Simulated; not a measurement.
# PtSiCu2S4, a composed functional: a self-consistent calculation at fixed positions

Program: an electronic-structure code (development build), plane waves with its own PAW datasets. The cell is a known structure type with other elements put in, at an estimated volume. It was generated, and needn't be a real material.

## Input

Lengths are in Å, energies in eV and positions fractional. Keys for the starting density, mixing and convergence are left out.

```yaml
crystal:
  lattice:
    - [0.0, 5.260403, 0.0]
    - [5.260403, 0.0, 0.0]
    - [2.630201, 2.630201, -5.154083]
  atoms:
    - { symbol: Pt, position: [0.0, 0.0, 0.0] }
    - { symbol: Si, position: [0.5, 0.5, 0.0] }
    - { symbol: Cu, position: [0.75, 0.25, 0.5] }
    - { symbol: Cu, position: [0.25, 0.75, 0.5] }
    - { symbol: S, position: [0.3931, 0.3931, 0.7534] }
    - { symbol: S, position: [0.6069, 0.1465, 0.2466] }
    - { symbol: S, position: [0.8535, 0.8535, 0.7534] }
    - { symbol: S, position: [0.1465, 0.6069, 0.2466] }
kpoints:
  mp_grid: { grid: [4, 4, 4], shift: [0.0, 0.0, 0.5] }
magnetization:
  spin_polarized: false
scf:
  occupations: { method: fermi_dirac, width: 0.0498 }
  lower_state_search: "off"
hamiltonian:
  pseudopotentials: { kind: paw }
  xc: { exchange: { rpbe: 0.85, b88: 0.15 }, correlation: pbe }
basis:
  ecutwfc: 420
```

## Result

- Free energy: -30065.6680 eV per cell, -3758.2085 eV per atom (its zero depends on the PAW datasets)
- Energy extrapolated to zero smearing: -30065.6458 eV per cell
- Valence electrons: 84
- k-points at the start of the run: 11
- Spin: not polarised

Electrons near each atom are the smooth valence density's integral over a sphere (radii in Å: Pt 1.40, Si 1.40, Cu 1.40, S 1.32). The spheres may overlap, only waves up to 11 Å⁻¹ are summed, and the values aren't ionic charges.

| Atom | Electrons |
|---|---|
| Pt 1 | 17.12 |
| Si 2 | 4.15 |
| Cu 3 | 18.83 |
| Cu 4 | 18.83 |
| S 5 | 5.62 |
| S 6 | 5.62 |
| S 7 | 5.62 |
| S 8 | 5.62 |

Long-wave Fourier components of the smooth valence density, as its integral over the cell times exp(-iG·r), in electrons:

| h k l | d, Å | Re | Im |
|---|---|---|---|
| 0 0 1 | 5.154 | -16.4 | 0.00 |
| 0 1 0 | 4.686 | 10.7 | 0.00 |
| 0 1 1 | 4.686 | 10.7 | 0.00 |
| 1 0 0 | 4.686 | 10.7 | 0.00 |
| 1 0 1 | 4.686 | 10.7 | 0.00 |
| 1 -1 0 | 3.720 | -17.0 | 0.00 |
| 1 1 1 | 3.720 | -17.0 | 0.00 |
| 1 1 0 | 3.016 | 41.1 | 10.3 |
| 1 1 2 | 3.016 | 41.1 | -10.3 |
| 1 -1 1 | 3.016 | 41.1 | 10.3 |
| 1 -1 -1 | 3.016 | 41.1 | -10.3 |
| 0 1 2 | 2.877 | 10.4 | 0.00 |
| 0 1 -1 | 2.877 | 10.4 | 0.00 |
| 1 0 2 | 2.877 | 10.4 | 0.00 |

This state isn't known to be the ground state.
